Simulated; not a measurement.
# HoCd, PBE: a self-consistent calculation at fixed positions

Program: an electronic-structure code (development build), plane waves with its own PAW datasets. The cell is a known structure type with other elements put in, then strained and with its atoms displaced. It was generated, and needn't be a real material.

## Input

Lengths are in Å, energies in eV and positions fractional. Keys for the starting density, mixing and convergence are left out.

```yaml
crystal:
  lattice:
    - [3.85863, -0.00873, 0.000806]
    - [-0.00873, 3.790873, -0.057452]
    - [0.000806, -0.057452, 4.013735]
  atoms:
    - { symbol: Ho, position: [0.987505, 0.986082, 0.013847], spin: 4.0 }
    - { symbol: Cd, position: [0.562071, 0.511514, 0.425628] }
kpoints:
  mp_grid: { grid: [5, 5, 5], shift: [0.5, 0.5, 0.5] }
magnetization:
  spin_polarized: true
scf:
  occupations: { method: fermi_dirac }
hamiltonian:
  pseudopotentials: { kind: paw }
  xc: pbe
basis:
  ecutwfc: 420
```

## Result

- Free energy: -19574.2698 eV per cell, -9787.1349 eV per atom (its zero depends on the PAW datasets)
- Energy extrapolated to zero smearing: -19574.2009 eV per cell
- Valence electrons: 41
- k-points at the start of the run: 63
- Spin: collinear
- Total spin moment of the cell: about 3.5 μB

Electrons near each atom are the smooth valence density's integral over a sphere (radii in Å: Ho 1.40, Cd 1.40). The spheres may overlap, only waves up to 11 Å⁻¹ are summed, and the values aren't ionic charges. The spin moments are the program's own, from other spheres that don't overlap.

| Atom | Electrons | Spin moment, μB |
|---|---|---|
| Ho 1 | 18.81 | 3.46 |
| Cd 2 | 18.78 | 0.00 |

Long-wave Fourier components of the smooth valence density, as its integral over the cell times exp(-iG·r), in electrons:

| h k l | d, Å | Re | Im |
|---|---|---|---|
| 0 0 1 | 4.012 | 1.72 | -8.54 |
| 1 0 0 | 3.859 | 1.18 | 7.16 |
| 0 1 0 | 3.790 | 0.02 | 2.47 |
| 0 1 -1 | 2.796 | 23.6 | -4.34 |
| 1 0 1 | 2.782 | 25.5 | 0.87 |
| 1 0 -1 | 2.781 | 20.9 | -7.50 |
| 0 1 1 | 2.715 | 24.1 | 4.81 |
| 1 -1 0 | 2.710 | 24.4 | -4.01 |
| 1 1 0 | 2.698 | 23.5 | -3.47 |
| 1 -1 1 | 2.268 | 0.38 | -2.62 |
| 1 1 -1 | 2.260 | 4.22 | 11.1 |
| 1 -1 -1 | 2.224 | 3.32 | 8.15 |
| 1 1 1 | 2.217 | 0.27 | 0.79 |
| 0 0 2 | 2.006 | 14.8 | 5.80 |

This state isn't known to be the ground state. An open f shell has many self-consistent states, and a run often ends in a higher one.
